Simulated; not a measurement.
# F6Cs2MnK, r2SCAN: a self-consistent calculation at fixed positions

Program: an electronic-structure code (development build), plane waves with its own PAW datasets. The cell matches entry 1522260 of the Crystallography Open Database, at 1.045 times its volume per atom.

## Input

Lengths are in Å, energies in eV and positions fractional. Keys for the starting density, mixing and convergence are left out.

```yaml
crystal:
  lattice:
    - [0.0, 6.216212, 0.0]
    - [6.216212, 0.0, 0.0]
    - [3.108106, 3.108106, -4.556628]
  atoms:
    - { symbol: F, position: [0.218, 0.218, 0.564] }
    - { symbol: F, position: [0.782, 0.782, 0.436] }
    - { symbol: F, position: [0.21, 0.21, 0.0] }
    - { symbol: F, position: [0.21, 0.79, 0.0] }
    - { symbol: F, position: [0.79, 0.79, 0.0] }
    - { symbol: F, position: [0.79, 0.21, 0.0] }
    - { symbol: Cs, position: [0.25, 0.75, 0.5] }
    - { symbol: Cs, position: [0.75, 0.25, 0.5] }
    - { symbol: Mn, position: [0.0, 0.0, 0.0] }
    - { symbol: K, position: [0.5, 0.5, 0.0] }
kpoints:
  mp_grid: { grid: [4, 4, 4], shift: [0.0, 0.0, 0.5] }
magnetization:
  spin_polarized: false
scf:
  occupations: { method: fermi_dirac }
  lower_state_search: "off"
hamiltonian:
  pseudopotentials: { kind: paw }
  xc: r2scan
basis:
  ecutwfc: 500
```

## Result

- Free energy: -21687.3706 eV per cell, -2168.7371 eV per atom (its zero depends on the PAW datasets)
- Energy extrapolated to zero smearing: -21687.1863 eV per cell
- Valence electrons: 84
- k-points at the start of the run: 11
- Spin: not polarised

Electrons near each atom are the smooth valence density's integral over a sphere (radii in Å: F 0.96, Cs 1.40, Mn 1.40, K 1.40). The spheres may overlap, only waves up to 11 Å⁻¹ are summed, and the values aren't ionic charges.

| Atom | Electrons |
|---|---|
| F 1 | 6.73 |
| F 2 | 6.73 |
| F 3 | 6.76 |
| F 4 | 6.76 |
| F 5 | 6.76 |
| F 6 | 6.76 |
| Cs 7 | 6.70 |
| Cs 8 | 6.70 |
| Mn 9 | 15.73 |
| K 10 | 7.90 |

Long-wave Fourier components of the smooth valence density, as its integral over the cell times exp(-iG·r), in electrons:

| h k l | d, Å | Re | Im |
|---|---|---|---|
| 0 1 0 | 5.135 | 14.8 | 0.00 |
| 0 1 1 | 5.135 | 14.8 | 0.00 |
| 1 0 0 | 5.135 | 14.8 | 0.00 |
| 1 0 1 | 5.135 | 14.8 | 0.00 |
| 0 0 1 | 4.557 | 22.0 | 0.00 |
| 1 1 1 | 4.396 | 22.7 | 0.00 |
| 1 -1 0 | 4.396 | 22.7 | 0.00 |
| 1 1 0 | 3.163 | 13.3 | 0.00 |
| 1 1 2 | 3.163 | 13.3 | 0.00 |
| 1 -1 1 | 3.163 | 13.3 | 0.00 |
| 1 -1 -1 | 3.163 | 13.3 | 0.00 |
| 0 2 1 | 3.108 | 13.6 | 0.00 |
| 2 0 1 | 3.108 | 13.6 | 0.00 |
| 0 1 2 | 2.729 | 4.26 | 0.00 |

This state isn't known to be the ground state.
